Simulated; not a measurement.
# Fe4Na4O8, PBE +U: a self-consistent calculation at fixed positions

Program: an electronic-structure code (development build), plane waves with its own PAW datasets. The cell matches entry 1009034 of the Crystallography Open Database, at 0.961 times its volume per atom.

## Input

Lengths are in Å, energies in eV and positions fractional. Keys for the starting density, mixing and convergence are left out.

```yaml
crystal:
  lattice:
    - [5.59633839, 0.0, 0.0]
    - [0.0, 7.04080937, 0.0]
    - [0.0, 0.0, 5.30527354]
  atoms:
    - { symbol: Fe, position: [0.075, 0.128, 0.0], spin: 4.0 }
    - { symbol: Fe, position: [0.925, 0.872, 0.5], spin: -4.0 }
    - { symbol: Fe, position: [0.425, 0.628, 0.5], spin: 4.0 }
    - { symbol: Fe, position: [0.575, 0.372, 0.0], spin: -4.0 }
    - { symbol: Na, position: [0.4, 0.135, 0.5], spin: 0.0 }
    - { symbol: Na, position: [0.6, 0.865, 0.0], spin: 0.0 }
    - { symbol: Na, position: [0.1, 0.635, 0.0], spin: 0.0 }
    - { symbol: Na, position: [0.9, 0.365, 0.5], spin: 0.0 }
    - { symbol: O, position: [0.05, 0.1, 0.33], spin: 0.0 }
    - { symbol: O, position: [0.95, 0.9, 0.83], spin: 0.0 }
    - { symbol: O, position: [0.45, 0.6, 0.83], spin: 0.0 }
    - { symbol: O, position: [0.55, 0.4, 0.33], spin: 0.0 }
    - { symbol: O, position: [0.38, 0.125, 0.9], spin: 0.0 }
    - { symbol: O, position: [0.62, 0.875, 0.4], spin: 0.0 }
    - { symbol: O, position: [0.12, 0.625, 0.4], spin: 0.0 }
    - { symbol: O, position: [0.88, 0.375, 0.9], spin: 0.0 }
kpoints:
  mp_grid: { grid: [3, 3, 4], shift: [0.0, 0.5, 0.0] }
magnetization:
  spin_polarized: true
scf:
  occupations: { method: fermi_dirac, width: 0.0574 }
hamiltonian:
  pseudopotentials: { kind: paw }
  xc: pbe
  hubbard:
    projectors: all-electron-ortho-atomic
    sites: [{ species: Fe, l: d, u_eff: 6.9 }]
basis:
  ecutwfc: 420
```

## Result

- Free energy: -28397.3070 eV per cell, -1774.8317 eV per atom (its zero depends on the PAW datasets)
- Energy extrapolated to zero smearing: -28397.3070 eV per cell
- Valence electrons: 148
- k-points at the start of the run: 14
- Spin: collinear
- Total spin moment of the cell: about 0.0 μB

Electrons near each atom are the smooth valence density's integral over a sphere (radii in Å: Fe 1.40, Na 1.40, O 0.95). The spheres may overlap, only waves up to 11 Å⁻¹ are summed, and the values aren't ionic charges. The spin moments are the program's own, from other spheres that don't overlap.

| Atom | Electrons | Spin moment, μB |
|---|---|---|
| Fe 1 | 16.23 | 3.61 |
| Fe 2 | 16.23 | -3.61 |
| Fe 3 | 16.23 | 3.61 |
| Fe 4 | 16.23 | -3.61 |
| Na 5 | 8.66 | 0.00 |
| Na 6 | 8.66 | 0.00 |
| Na 7 | 8.66 | 0.00 |
| Na 8 | 8.66 | 0.00 |
| O 9 | 5.77 | 0.06 |
| O 10 | 5.77 | -0.06 |
| O 11 | 5.77 | 0.06 |
| O 12 | 5.77 | -0.06 |
| O 13 | 5.72 | 0.09 |
| O 14 | 5.72 | -0.09 |
| O 15 | 5.72 | 0.09 |
| O 16 | 5.72 | -0.09 |

Long-wave Fourier components of the smooth valence density, as its integral over the cell times exp(-iG·r), in electrons:

| h k l | d, Å | Re | Im |
|---|---|---|---|
| 1 1 0 | 4.381 | 21.5 | 0.00 |
| 1 -1 0 | 4.381 | 21.5 | 0.00 |
| 0 1 1 | 4.237 | -2.17 | -20.9 |
| 0 1 -1 | 4.237 | 2.17 | -20.9 |
| 0 2 0 | 3.520 | 0.88 | 0.00 |
| 1 1 1 | 3.378 | 1.28 | -9.29 |
| 1 1 -1 | 3.378 | -1.28 | -9.29 |
| 1 -1 1 | 3.378 | 1.28 | -9.29 |
| 1 -1 -1 | 3.378 | -1.28 | -9.29 |
| 1 2 0 | 2.980 | -53.7 | 0.00 |
| 1 -2 0 | 2.980 | 53.7 | 0.00 |
| 2 0 0 | 2.798 | 48.3 | 0.00 |
| 0 0 2 | 2.653 | 62.8 | 30.0 |
| 2 1 0 | 2.600 | 0.10 | 0.00 |

This state isn't known to be the ground state.
